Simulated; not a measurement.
# Cd6Ge5, a composed functional: a self-consistent calculation at fixed positions

Program: an electronic-structure code (development build), plane waves with its own PAW datasets. The system is an isolated atom, molecule or cluster in a periodic box.

## Input

Lengths are in Å, energies in eV and positions fractional. Keys for the starting density, mixing and convergence are left out.

```yaml
crystal:
  lattice:
    - [11.2252, 0.0, 0.0]
    - [0.0, 13.961553, 0.0]
    - [0.0, 0.0, 13.732674]
  atoms:
    - { symbol: Cd, position: [0.497133502, 0.532018392, 0.456694108] }
    - { symbol: Ge, position: [0.374605933, 0.40635315, 0.556668594] }
    - { symbol: Cd, position: [0.580629301, 0.715626769, 0.498638187] }
    - { symbol: Cd, position: [0.625782201, 0.547214823, 0.289112797] }
    - { symbol: Ge, position: [0.609890821, 0.574455408, 0.620988621] }
    - { symbol: Ge, position: [0.353694542, 0.678228471, 0.501053851] }
    - { symbol: Ge, position: [0.646305458, 0.413468499, 0.418395757] }
    - { symbol: Cd, position: [0.534635317, 0.284373231, 0.504328942] }
    - { symbol: Cd, position: [0.492678407, 0.454740275, 0.710887203] }
    - { symbol: Ge, position: [0.392180368, 0.510388571, 0.294856263] }
    - { symbol: Cd, position: [0.448513129, 0.700383184, 0.671626054] }
kpoints:
  mp_grid: { grid: [1, 1, 1], shift: [0, 0, 0] }
magnetization:
  spin_polarized: false
scf:
  occupations: { method: methfessel_paxton, width: 0.1018 }
hamiltonian:
  pseudopotentials: { kind: paw }
  xc: { exchange: pbe, correlation: pbe, exx: { coeff: 0.441 } }
basis:
  ecutwfc: 420
```

## Result

- Free energy: -71026.0224 eV per cell, -6456.9111 eV per atom (its zero depends on the PAW datasets)
- Valence electrons: 190
- k-points at the start of the run: 1
- Spin: not polarised

Electrons near each atom are the smooth valence density's integral over a sphere (radii in Å: Cd 1.40, Ge 1.40). The spheres may overlap, only waves up to 11 Å⁻¹ are summed, and the values aren't ionic charges.

| Atom | Electrons |
|---|---|
| Cd 1 | 19.21 |
| Ge 2 | 12.69 |
| Cd 3 | 18.81 |
| Cd 4 | 18.75 |
| Ge 5 | 12.88 |
| Ge 6 | 12.65 |
| Ge 7 | 12.88 |
| Cd 8 | 18.76 |
| Cd 9 | 18.78 |
| Ge 10 | 12.53 |
| Cd 11 | 18.77 |

Long-wave Fourier components of the smooth valence density, as its integral over the cell times exp(-iG·r), in electrons:

| h k l | d, Å | Re | Im |
|---|---|---|---|
| 0 1 0 | 13.962 | -126 | 27.4 |
| 0 0 1 | 13.733 | -129 | 6.66 |
| 1 0 0 | 11.225 | -153 | 10.3 |
| 0 1 1 | 9.790 | 68.7 | -9.93 |
| 0 1 -1 | 9.790 | 84.7 | -22.1 |
| 1 1 0 | 8.748 | 103 | -29.3 |
| 1 -1 0 | 8.748 | 96.9 | 12.2 |
| 1 0 1 | 8.691 | 117 | -19.5 |
| 1 0 -1 | 8.691 | 89.8 | 6.07 |
| 1 1 1 | 7.378 | -65.5 | 17.0 |
| 1 1 -1 | 7.378 | -62.4 | 13.4 |
| 1 -1 1 | 7.378 | -72.6 | -8.06 |
| 1 -1 -1 | 7.378 | -41.3 | -7.63 |
| 0 2 0 | 6.981 | 22.7 | -17.0 |

This state isn't known to be the ground state.
